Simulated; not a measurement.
# K4F10Sb2, r2SCAN: a self-consistent calculation at fixed positions

Program: an electronic-structure code (development build), plane waves with its own PAW datasets. The cell matches entry 1535836 of the Crystallography Open Database, at 1.023 times its volume per atom.

## Input

Lengths are in Å, energies in eV and positions fractional. Keys for the starting density, mixing and convergence are left out.

```yaml
crystal:
  lattice:
    - [6.311301, 0.0, 0.0]
    - [3.155651, -6.900215, 0.0]
    - [0.0, 0.0, -6.559159]
  atoms:
    - { symbol: K, position: [0.7521, 0.4958, 0.75] }
    - { symbol: K, position: [0.2479, 0.5042, 0.25] }
    - { symbol: F, position: [0.3521, 0.7626, 0.9659] }
    - { symbol: F, position: [0.6479, 0.2374, 0.4659] }
    - { symbol: F, position: [0.1147, 0.2374, 0.0341] }
    - { symbol: F, position: [0.8853, 0.7626, 0.5341] }
    - { symbol: F, position: [0.6479, 0.2374, 0.0341] }
    - { symbol: F, position: [0.3521, 0.7626, 0.5341] }
    - { symbol: F, position: [0.8853, 0.7626, 0.9659] }
    - { symbol: F, position: [0.1147, 0.2374, 0.4659] }
    - { symbol: F, position: [0.2302, 0.5396, 0.75] }
    - { symbol: F, position: [0.7698, 0.4604, 0.25] }
    - { symbol: K, position: [0.5702, 0.8596, 0.25] }
    - { symbol: K, position: [0.4298, 0.1404, 0.75] }
    - { symbol: Sb, position: [0.0896, 0.8208, 0.75] }
    - { symbol: Sb, position: [0.9104, 0.1792, 0.25] }
kpoints:
  mp_grid: { grid: [3, 3, 3], shift: [0.0, 0.5, 0.5] }
magnetization:
  spin_polarized: false
scf:
  occupations: { method: fermi_dirac }
  lower_state_search: "off"
hamiltonian:
  pseudopotentials: { kind: paw }
  xc: r2scan
basis:
  ecutwfc: 500
```

## Result

- Free energy: -27281.8996 eV per cell, -1705.1187 eV per atom (its zero depends on the PAW datasets)
- Energy extrapolated to zero smearing: -27281.8996 eV per cell
- Valence electrons: 136
- k-points at the start of the run: 8
- Spin: not polarised

Electrons near each atom are the smooth valence density's integral over a sphere (radii in Å: K 1.40, F 0.96, Sb 1.40). The spheres may overlap, only waves up to 11 Å⁻¹ are summed, and the values aren't ionic charges.

| Atom | Electrons |
|---|---|
| K 1 | 7.80 |
| K 2 | 7.80 |
| F 3 | 6.74 |
| F 4 | 6.74 |
| F 5 | 6.74 |
| F 6 | 6.74 |
| F 7 | 6.74 |
| F 8 | 6.74 |
| F 9 | 6.74 |
| F 10 | 6.74 |
| F 11 | 6.78 |
| F 12 | 6.78 |
| K 13 | 7.84 |
| K 14 | 7.84 |
| Sb 15 | 13.29 |
| Sb 16 | 13.29 |

Long-wave Fourier components of the smooth valence density, as its integral over the cell times exp(-iG·r), in electrons:

| h k l | d, Å | Re | Im |
|---|---|---|---|
| 0 1 0 | 6.900 | -3.20 | 0.00 |
| 1 0 0 | 5.740 | 13.6 | 0.00 |
| 1 1 0 | 5.740 | 13.6 | 0.00 |
| 0 1 1 | 4.754 | -23.9 | 0.00 |
| 0 1 -1 | 4.754 | 23.9 | 0.00 |
| 1 0 1 | 4.319 | 17.5 | 0.00 |
| 1 0 -1 | 4.319 | -17.5 | 0.00 |
| 1 1 1 | 4.319 | -17.5 | 0.00 |
| 1 1 -1 | 4.319 | 17.5 | 0.00 |
| 1 2 0 | 3.717 | -12.8 | 0.00 |
| 1 -1 0 | 3.717 | -12.8 | 0.00 |
| 0 2 0 | 3.450 | -38.8 | 0.00 |
| 0 0 2 | 3.280 | -9.88 | 0.00 |
| 1 2 1 | 3.234 | -29.7 | 0.00 |

This state isn't known to be the ground state.
